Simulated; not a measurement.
# O2AgTi, PBE: a self-consistent calculation at fixed positions

Program: an electronic-structure code (development build), plane waves with its own PAW datasets. The cell is a known structure type with other elements put in, at an estimated volume. It was generated, and needn't be a real material.

## Input

Lengths are in Å, energies in eV and positions fractional. Keys for the starting density, mixing and convergence are left out.

```yaml
crystal:
  lattice:
    - [0.0, 2.80373027, 0.0]
    - [3.03231648, -1.40186513, 0.0]
    - [1.81025679, 0.0, -5.57569827]
  atoms:
    - { symbol: O, position: [0.1457, 0.2914, 0.301] }
    - { symbol: O, position: [0.8543, 0.7086, 0.699] }
    - { symbol: Ag, position: [0.0, 0.0, 0.0] }
    - { symbol: Ti, position: [0.5, 0.0, 0.5], spin: 1, spin_axis: [1.0, 0.0, 0.0] }
kpoints:
  mp_grid: { grid: [7, 6, 3], shift: [0.0, 0.5, 0.0] }
magnetization:
  noncollinear: true
  spin_orbit: false
  spin_spiral: { q: [0.166667, 0.0, 0.0] }
scf:
  occupations: { method: fermi_dirac }
hamiltonian:
  pseudopotentials: { kind: paw }
  xc: pbe
basis:
  ecutwfc: 420
```

## Result

- Free energy: -11225.9202 eV per cell, -2806.4800 eV per atom (its zero depends on the PAW datasets)
- Energy extrapolated to zero smearing: -11225.8942 eV per cell
- Valence electrons: 43
- k-points at the start of the run: 63
- Spin: spinor wavefunctions, with every site's spin moment under 0.01 μB

Electrons near each atom are the smooth valence density's integral over a sphere (radii in Å: O 0.95, Ag 1.40, Ti 1.40). The spheres may overlap, only waves up to 11 Å⁻¹ are summed, and the values aren't ionic charges.

| Atom | Electrons |
|---|---|
| O 1 | 5.78 |
| O 2 | 5.78 |
| Ag 3 | 18.05 |
| Ti 4 | 12.27 |

Long-wave Fourier components of the smooth valence density, as its integral over the cell times exp(-iG·r), in electrons:

| h k l | d, Å | Re | Im |
|---|---|---|---|
| 0 0 1 | 5.576 | 3.16 | 0.00 |
| 0 1 1 | 2.962 | -2.09 | 0.00 |
| 0 1 0 | 2.884 | 17.1 | 0.00 |
| 0 0 2 | 2.788 | 12.0 | 0.00 |
| 1 0 0 | 2.522 | 9.51 | 0.00 |
| 1 -1 0 | 2.522 | 9.51 | 0.00 |
| 1 0 1 | 2.424 | 9.39 | 0.00 |
| 1 -1 -1 | 2.424 | 9.39 | 0.00 |
| 0 1 2 | 2.411 | 22.6 | 0.00 |
| 0 1 -1 | 2.289 | 11.4 | 0.00 |
| 1 0 -1 | 2.189 | 18.6 | 0.00 |
| 1 -1 1 | 2.189 | 18.6 | 0.00 |
| 1 0 2 | 2.010 | 3.59 | 0.00 |
| 1 -1 -2 | 2.010 | 3.59 | 0.00 |

This state isn't known to be the ground state.
